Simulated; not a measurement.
# Cs2PtCl6, Hartree-Fock: a self-consistent calculation at fixed positions

Program: an electronic-structure code (development build), plane waves with its own PAW datasets. The cell is strained, with displaced atoms. It was generated, and needn't be a real material.

## Input

Lengths are in Å, energies in eV and positions fractional. Keys for the starting density, mixing and convergence are left out.

```yaml
crystal:
  lattice:
    - [-0.010912, 5.060754, 5.016967]
    - [5.344763, -0.152883, 5.158937]
    - [5.060877, 4.918839, 0.131003]
  atoms:
    - { symbol: Cs, position: [0.289915, 0.220161, 0.261522] }
    - { symbol: Cs, position: [0.768747, 0.776242, 0.72723] }
    - { symbol: Pt, position: [0.009633, 0.991464, 0.970905] }
    - { symbol: Cl, position: [0.763762, 0.225666, 0.273436] }
    - { symbol: Cl, position: [0.28256, 0.72685, 0.251615] }
    - { symbol: Cl, position: [0.245275, 0.736857, 0.765789] }
    - { symbol: Cl, position: [0.755456, 0.273898, 0.726699] }
    - { symbol: Cl, position: [0.194826, 0.228825, 0.746524] }
    - { symbol: Cl, position: [0.752065, 0.763675, 0.251278] }
kpoints:
  mp_grid: { grid: [2, 2, 2], shift: [0, 0, 0] }
magnetization:
  spin_polarized: false
scf:
  occupations: { method: gaussian, width: 0.0917 }
hamiltonian:
  pseudopotentials: { kind: paw }
  xc: hf
basis:
  ecutwfc: 420
```

## Result

The hybrid ran on the mesh above. Its free energy and density were then corrected to a 3×3×3 mesh, by adding the change that a PBE run showed between the two meshes.

- Free energy: -30001.4089 eV per cell, -3333.4899 eV per atom (its zero depends on the PAW datasets)
- Valence electrons: 78
- k-points at the start of the run: 8
- Spin: not polarised

Electrons near each atom are the smooth valence density's integral over a sphere (radii in Å: Cs 1.40, Pt 1.40, Cl 1.28). The spheres may overlap, only waves up to 11 Å⁻¹ are summed, and the values aren't ionic charges.

| Atom | Electrons |
|---|---|
| Cs 1 | 6.69 |
| Cs 2 | 6.68 |
| Pt 3 | 16.60 |
| Cl 4 | 6.18 |
| Cl 5 | 6.15 |
| Cl 6 | 6.19 |
| Cl 7 | 6.14 |
| Cl 8 | 6.44 |
| Cl 9 | 6.26 |

Long-wave Fourier components of the smooth valence density, as the integral over the cell of the density times exp(-iG·r), in electrons:

| h k l | d, Å | Re | Im |
|---|---|---|---|
| 0 1 0 | 6.103 | 17.7 | 0.98 |
| 1 0 0 | 5.884 | 16.2 | -0.20 |
| 1 1 1 | 5.870 | 17.7 | 3.26 |
| 0 0 1 | 5.673 | 12.1 | 2.37 |
| 0 1 1 | 5.196 | 13.4 | 4.06 |
| 1 0 1 | 5.060 | 13.6 | 4.27 |
| 1 1 0 | 5.017 | 14.5 | -0.48 |
| 1 -1 0 | 3.734 | 11.7 | 0.56 |
| 1 2 1 | 3.709 | 12.1 | -1.23 |
| 2 1 1 | 3.563 | 12.4 | -2.87 |
| 0 1 -1 | 3.563 | 10.8 | 0.68 |
| 1 1 2 | 3.526 | 9.93 | 6.36 |
| 1 0 -1 | 3.517 | 10.7 | -8.36 |
| 0 2 1 | 3.216 | 8.95 | 3.11 |

This state isn't known to be the ground state.
